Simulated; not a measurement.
# Ba4Cd4As6, r2SCAN: a self-consistent calculation at fixed positions

Program: an electronic-structure code (development build), plane waves with its own PAW datasets. The cell is a slab in vacuum. It was generated, and needn't be a real material.

## Input

Lengths are in Å, energies in eV and positions fractional. Keys for the starting density, mixing and convergence are left out.

```yaml
crystal:
  lattice:
    - [9.107107, 0.0, 0.0]
    - [-1.271105, -4.343978, 0.0]
    - [0.0, 0.0, 23.069928]
  atoms:
    - { symbol: Ba, position: [0.728748, 0.624865, 0.419964] }
    - { symbol: Ba, position: [0.089564, 0.831379, 0.113861] }
    - { symbol: Ba, position: [0.65747, 0.611693, 0.248157] }
    - { symbol: Ba, position: [0.187303, 0.859714, 0.289486] }
    - { symbol: Cd, position: [0.736524, 0.159629, 0.124796] }
    - { symbol: Cd, position: [0.099186, 0.31683, 0.403488] }
    - { symbol: Cd, position: [0.442737, 0.54038, 0.103804] }
    - { symbol: Cd, position: [0.404096, 0.977221, 0.424501] }
    - { symbol: As, position: [0.943023, 0.250363, 0.207934] }
    - { symbol: As, position: [0.885228, 0.185205, 0.315042] }
    - { symbol: As, position: [0.388462, 0.453668, 0.353922] }
    - { symbol: As, position: [0.434735, 0.989726, 0.17165] }
    - { symbol: As, position: [0.217521, 0.369296, 0.028925] }
    - { symbol: As, position: [0.745033, 0.683331, 0.056657] }
kpoints:
  mp_grid: { grid: [2, 4, 1], shift: [0.5, 0.5, 0.0] }
magnetization:
  spin_polarized: false
scf:
  occupations: { method: fermi_dirac }
  lower_state_search: "off"
hamiltonian:
  pseudopotentials: { kind: paw }
  xc: r2scan
basis:
  ecutwfc: 500
```

## Result

- Free energy: -86123.8116 eV per cell, -6151.7008 eV per atom (its zero depends on the PAW datasets)
- Energy extrapolated to zero smearing: -86123.5677 eV per cell
- Valence electrons: 210
- k-points at the start of the run: 4
- Spin: not polarised

Electrons near each atom are the smooth valence density's integral over a sphere (radii in Å: Ba 1.40, Cd 1.40, As 1.40). The spheres may overlap, only waves up to 11 Å⁻¹ are summed, and the values aren't ionic charges.

| Atom | Electrons |
|---|---|
| Ba 1 | 7.31 |
| Ba 2 | 7.39 |
| Ba 3 | 7.35 |
| Ba 4 | 7.37 |
| Cd 5 | 18.76 |
| Cd 6 | 18.68 |
| Cd 7 | 18.76 |
| Cd 8 | 18.67 |
| As 9 | 14.06 |
| As 10 | 14.05 |
| As 11 | 14.11 |
| As 12 | 14.05 |
| As 13 | 13.79 |
| As 14 | 13.83 |

Long-wave Fourier components of the smooth valence density, as its integral over the cell times exp(-iG·r), in electrons:

| h k l | d, Å | Re | Im |
|---|---|---|---|
| 0 0 1 | 23.070 | 17.1 | -138 |
| 0 0 2 | 11.535 | 2.44 | -10.7 |
| 1 0 0 | 8.741 | -12.4 | -6.81 |
| 1 0 1 | 8.174 | -4.10 | 22.8 |
| 1 0 -1 | 8.174 | -8.53 | 13.4 |
| 0 0 3 | 7.690 | 3.08 | -76.7 |
| 1 0 2 | 6.966 | 15.1 | -0.90 |
| 1 0 -2 | 6.966 | -39.8 | -30.1 |
| 1 0 3 | 5.774 | 2.54 | 8.34 |
| 1 0 -3 | 5.774 | 31.7 | -41.1 |
| 0 0 4 | 5.768 | -50.0 | 0.12 |
| 1 0 4 | 4.814 | 32.6 | -2.26 |
| 1 0 -4 | 4.814 | 11.9 | 11.4 |
| 0 0 5 | 4.614 | 9.79 | -5.68 |

This state isn't known to be the ground state.
